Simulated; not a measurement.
# Ni5La, revPBE +U: a self-consistent calculation at fixed positions

Program: an electronic-structure code (development build), plane waves with its own PAW datasets. The cell is a known structure type with other elements put in, then strained and with its atoms displaced. It was generated, and needn't be a real material.

## Input

Lengths are in Å, energies in eV and positions fractional. Keys for the starting density, mixing and convergence are left out.

```yaml
crystal:
  lattice:
    - [4.999725, -0.070706, 0.06713]
    - [-2.561095, 4.559404, 0.070979]
    - [0.054799, 0.098543, 4.048313]
  atoms:
    - { symbol: Ni, position: [0.354399, 0.669855, 0.992331] }
    - { symbol: Ni, position: [0.673475, 0.370411, 0.014997] }
    - { symbol: Ni, position: [0.456063, 0.981653, 0.524835] }
    - { symbol: Ni, position: [0.534239, 0.544493, 0.486536] }
    - { symbol: Ni, position: [0.002827, 0.497093, 0.500032] }
    - { symbol: La, position: [0.983488, 0.9706, 0.982699] }
kpoints:
  mp_grid: { grid: [4, 4, 5], shift: [0.5, 0.5, 0.5] }
magnetization:
  spin_polarized: false
scf:
  occupations: { method: fermi_dirac }
  lower_state_search: "off"
hamiltonian:
  pseudopotentials: { kind: paw }
  xc: revpbe
  hubbard:
    projectors: all-electron-ortho-atomic
    sites: [{ species: Ni, l: d, u_eff: 3.46 }]
basis:
  ecutwfc: 420
```

## Result

- Free energy: -35466.3472 eV per cell, -5911.0579 eV per atom (its zero depends on the PAW datasets)
- Energy extrapolated to zero smearing: -35466.2464 eV per cell
- Valence electrons: 101
- k-points at the start of the run: 40
- Spin: not polarised

Electrons near each atom are the smooth valence density's integral over a sphere (radii in Å: Ni 1.38, La 1.40). The spheres may overlap, only waves up to 11 Å⁻¹ are summed, and the values aren't ionic charges.

| Atom | Electrons |
|---|---|
| Ni 1 | 17.81 |
| Ni 2 | 17.73 |
| Ni 3 | 17.66 |
| Ni 4 | 17.80 |
| Ni 5 | 17.73 |
| La 6 | 8.28 |

Eigenvalues of the Hubbard occupation matrices (for one spin):

- Ni 1 3d: 0.85 0.88 0.91 0.92 0.93
- Ni 2 3d: 0.86 0.87 0.92 0.92 0.93
- Ni 3 3d: 0.83 0.89 0.90 0.92 0.94
- Ni 4 3d: 0.84 0.88 0.90 0.92 0.94
- Ni 5 3d: 0.83 0.88 0.90 0.93 0.95

Long-wave Fourier components of the smooth valence density, as its integral over the cell times exp(-iG·r), in electrons:

| h k l | d, Å | Re | Im |
|---|---|---|---|
| 0 1 0 | 4.519 | -27.2 | 9.53 |
| 1 -1 0 | 4.427 | -20.4 | -1.94 |
| 1 0 0 | 4.321 | -25.1 | 0.96 |
| 0 0 1 | 4.044 | -9.11 | 1.05 |
| 0 1 1 | 3.088 | -0.07 | 2.03 |
| 1 0 1 | 3.024 | 4.48 | 2.42 |
| 1 -1 1 | 2.987 | 6.07 | -2.54 |
| 1 -1 -1 | 2.984 | 8.81 | 2.80 |
| 0 1 -1 | 2.944 | 2.72 | -6.44 |
| 1 0 -1 | 2.885 | -0.68 | 2.92 |
| 1 -2 0 | 2.613 | 15.1 | -2.27 |
| 1 1 0 | 2.548 | 14.0 | -15.2 |
| 2 -1 0 | 2.498 | 13.5 | 6.61 |
| 0 2 0 | 2.259 | 27.6 | -0.51 |

This state isn't known to be the ground state.
